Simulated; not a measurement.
# GeP, PBE: a self-consistent calculation at fixed positions

Program: an electronic-structure code (development build), plane waves with its own PAW datasets. The cell is a known structure type with other elements put in, at an estimated volume. It was generated, and needn't be a real material.

## Input

Lengths are in Å, energies in eV and positions fractional. Keys for the starting density, mixing and convergence are left out.

```yaml
crystal:
  lattice:
    - [0.0, 2.691017, 2.691017]
    - [2.691017, 0.0, 2.691017]
    - [2.691017, 2.691017, 0.0]
  atoms:
    - { symbol: Ge, position: [0.0, 0.0, 0.0] }
    - { symbol: P, position: [0.25, 0.25, 0.25] }
kpoints:
  mp_grid: { grid: [6, 6, 6], shift: [0.0, 0.0, 0.0] }
magnetization:
  spin_polarized: false
scf:
  occupations: { method: methfessel_paxton, width: 0.0692 }
  lower_state_search: "off"
hamiltonian:
  pseudopotentials: { kind: paw }
  xc: pbe
basis:
  ecutwfc: 420
```

## Result

- Free energy: -5049.9852 eV per cell, -2524.9926 eV per atom (its zero depends on the PAW datasets)
- Energy extrapolated to zero smearing: -5049.9852 eV per cell
- Valence electrons: 19
- k-points at the start of the run: 16
- Spin: not polarised

Electrons near each atom are the smooth valence density's integral over a sphere (radii in Å: Ge 1.40, P 1.39). The spheres may overlap, only waves up to 11 Å⁻¹ are summed, and the values aren't ionic charges.

| Atom | Electrons |
|---|---|
| Ge 1 | 13.29 |
| P 2 | 4.74 |

Long-wave Fourier components of the smooth valence density, as its integral over the cell times exp(-iG·r), in electrons:

| h k l | d, Å | Re | Im |
|---|---|---|---|
| 0 0 1 | 3.107 | 9.82 | -1.91 |
| 0 1 0 | 3.107 | 9.82 | -1.91 |
| 1 0 0 | 3.107 | 9.82 | -1.91 |
| 1 1 1 | 3.107 | 9.82 | 1.91 |
| 0 1 1 | 2.691 | 7.70 | 0.00 |
| 1 0 1 | 2.691 | 7.70 | 0.00 |
| 1 1 0 | 2.691 | 7.70 | 0.00 |
| 0 1 -1 | 1.903 | 7.20 | 0.00 |
| 1 0 -1 | 1.903 | 7.20 | 0.00 |
| 1 1 2 | 1.903 | 7.20 | 0.00 |
| 1 2 1 | 1.903 | 7.20 | 0.00 |
| 1 -1 0 | 1.903 | 7.20 | 0.00 |
| 2 1 1 | 1.903 | 7.20 | 0.00 |
| 0 1 2 | 1.623 | 6.02 | -0.15 |

This state isn't known to be the ground state.
